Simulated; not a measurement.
# S2CrCu, revPBE0: a self-consistent calculation at fixed positions

Program: an electronic-structure code (development build), plane waves with its own PAW datasets. The cell is strained, with displaced atoms. It was generated, and needn't be a real material.

## Input

Lengths are in Å, energies in eV and positions fractional. Keys for the starting density, mixing and convergence are left out.

```yaml
crystal:
  lattice:
    - [1.596843, 2.961891, -0.150043]
    - [-1.8103, 3.08513, -0.118678]
    - [-1.795645, 0.789995, 6.051844]
  atoms:
    - { symbol: S, position: [0.262487, 0.474551, 0.775889], spin: 0.0 }
    - { symbol: Cr, position: [0.846753, 0.270647, 0.578485], spin: 3.0 }
    - { symbol: S, position: [0.132059, 0.734638, 0.402035], spin: 0.0 }
    - { symbol: Cu, position: [0.011404, 0.990536, 0.004226], spin: 1.0 }
kpoints:
  mp_grid: { grid: [6, 6, 3], shift: [0, 0, 0] }
magnetization:
  spin_polarized: true
scf:
  occupations: { method: fermi_dirac }
hamiltonian:
  pseudopotentials: { kind: paw }
  xc: revpbe0
basis:
  ecutwfc: 420
```

## Result

- Free energy: -11815.7394 eV per cell, -2953.9348 eV per atom (its zero depends on the PAW datasets)
- Energy extrapolated to zero smearing: -11815.7380 eV per cell
- Valence electrons: 45
- k-points at the start of the run: 56
- Spin: collinear
- Total spin moment of the cell: about 3.0 μB

Electrons near each atom are the smooth valence density's integral over a sphere (radii in Å: S 1.32, Cr 1.40, Cu 1.40). The spheres may overlap, only waves up to 11 Å⁻¹ are summed, and the values aren't ionic charges. The spin moments are the program's own, from other spheres that don't overlap.

| Atom | Electrons | Spin moment, μB |
|---|---|---|
| S 1 | 5.82 | -0.04 |
| Cr 2 | 14.09 | 2.57 |
| S 3 | 5.79 | -0.10 |
| Cu 4 | 18.54 | 0.03 |

Long-wave Fourier components of the smooth valence density, as the integral over the cell of the density times exp(-iG·r), in electrons:

| h k l | d, Å | Re | Im |
|---|---|---|---|
| 0 0 1 | 6.061 | 3.47 | 7.39 |
| 0 0 2 | 3.031 | 18.2 | -5.26 |
| 1 1 0 | 3.012 | 23.2 | -1.87 |
| 0 1 1 | 3.002 | 21.8 | 3.46 |
| 0 1 0 | 2.920 | 10.5 | -6.22 |
| 1 0 0 | 2.809 | 20.7 | 2.33 |
| 1 0 -1 | 2.790 | 10.6 | -7.44 |
| 1 1 1 | 2.781 | 8.56 | 5.81 |
| 1 1 -1 | 2.621 | 5.37 | 2.32 |
| 0 1 2 | 2.507 | 5.98 | -3.37 |
| 0 1 -1 | 2.370 | 8.84 | 8.57 |
| 1 0 1 | 2.361 | 5.85 | -4.82 |
| 1 0 -2 | 2.327 | 8.85 | 7.08 |
| 1 1 2 | 2.221 | 10.4 | -8.21 |

This state isn't known to be the ground state. A hybrid can settle in a wrong state on a partly filled d or f shell, so these values are doubtful.
